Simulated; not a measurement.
# Ba2S5GaTa2, PBE: a self-consistent calculation at fixed positions

Program: an electronic-structure code (development build), plane waves with its own PAW datasets. The cell is a crystal's, with a point defect. It was generated, and needn't be a real material.

## Input

Lengths are in Å, energies in eV and positions fractional. Keys for the starting density, mixing and convergence are left out.

```yaml
crystal:
  lattice:
    - [6.714074, -0.032258, 0.010406]
    - [-3.384973, 5.865264, -0.111219]
    - [0.008731, -0.102711, 5.743979]
  atoms:
    - { symbol: Ba, position: [0.334546, 0.660516, 0.753614] }
    - { symbol: Ba, position: [0.667977, 0.332404, 0.242952] }
    - { symbol: S, position: [0.177319, 0.342597, 0.254051] }
    - { symbol: S, position: [0.832712, 0.169807, 0.759235] }
    - { symbol: S, position: [0.662843, 0.823909, 0.245804] }
    - { symbol: Ga, position: [0.839905, 0.661304, 0.758584] }
    - { symbol: S, position: [0.165974, 0.830304, 0.248724] }
    - { symbol: S, position: [0.325804, 0.168348, 0.745176] }
    - { symbol: Ta, position: [0.004792, 0.999855, 0.00791] }
    - { symbol: Ta, position: [0.000413, 0.998276, 0.501367] }
kpoints:
  mp_grid: { grid: [3, 3, 3], shift: [0.5, 0.5, 0.5] }
magnetization:
  spin_polarized: false
scf:
  occupations: { method: gaussian, width: 0.0282 }
  lower_state_search: "off"
hamiltonian:
  pseudopotentials: { kind: paw }
  xc: pbe
basis:
  ecutwfc: 420
```

## Result

- Free energy: -40067.7934 eV per cell, -4006.7793 eV per atom (its zero depends on the PAW datasets)
- Energy extrapolated to zero smearing: -40067.7902 eV per cell
- Valence electrons: 89
- k-points at the start of the run: 14
- Spin: not polarised

Electrons near each atom are the smooth valence density's integral over a sphere (radii in Å: Ba 1.40, S 1.32, Ga 1.40, Ta 1.40). The spheres may overlap, only waves up to 11 Å⁻¹ are summed, and the values aren't ionic charges.

| Atom | Electrons |
|---|---|
| Ba 1 | 7.33 |
| Ba 2 | 7.33 |
| S 3 | 5.47 |
| S 4 | 5.45 |
| S 5 | 5.49 |
| Ga 6 | 12.26 |
| S 7 | 5.51 |
| S 8 | 5.54 |
| Ta 9 | 11.58 |
| Ta 10 | 11.55 |

Long-wave Fourier components of the smooth valence density, as its integral over the cell times exp(-iG·r), in electrons:

| h k l | d, Å | Re | Im |
|---|---|---|---|
| 1 -1 0 | 5.846 | 22.0 | -6.52 |
| 0 1 0 | 5.846 | 14.3 | 5.91 |
| 1 0 0 | 5.798 | 22.5 | 5.05 |
| 0 0 1 | 5.741 | 1.28 | 6.28 |
| 0 1 -1 | 4.172 | 7.26 | 4.15 |
| 1 -1 1 | 4.139 | 3.26 | 2.06 |
| 1 0 -1 | 4.112 | 3.38 | -2.88 |
| 1 -1 -1 | 4.055 | -3.64 | -3.05 |
| 1 0 1 | 4.049 | -3.01 | 4.48 |
| 0 1 1 | 4.024 | -7.77 | -3.33 |
| 1 -2 0 | 3.385 | 10.2 | -0.19 |
| 2 -1 0 | 3.357 | 23.0 | -2.61 |
| 1 1 0 | 3.357 | 10.1 | 0.17 |
| 1 -2 1 | 2.958 | -1.37 | -6.62 |

This state isn't known to be the ground state.
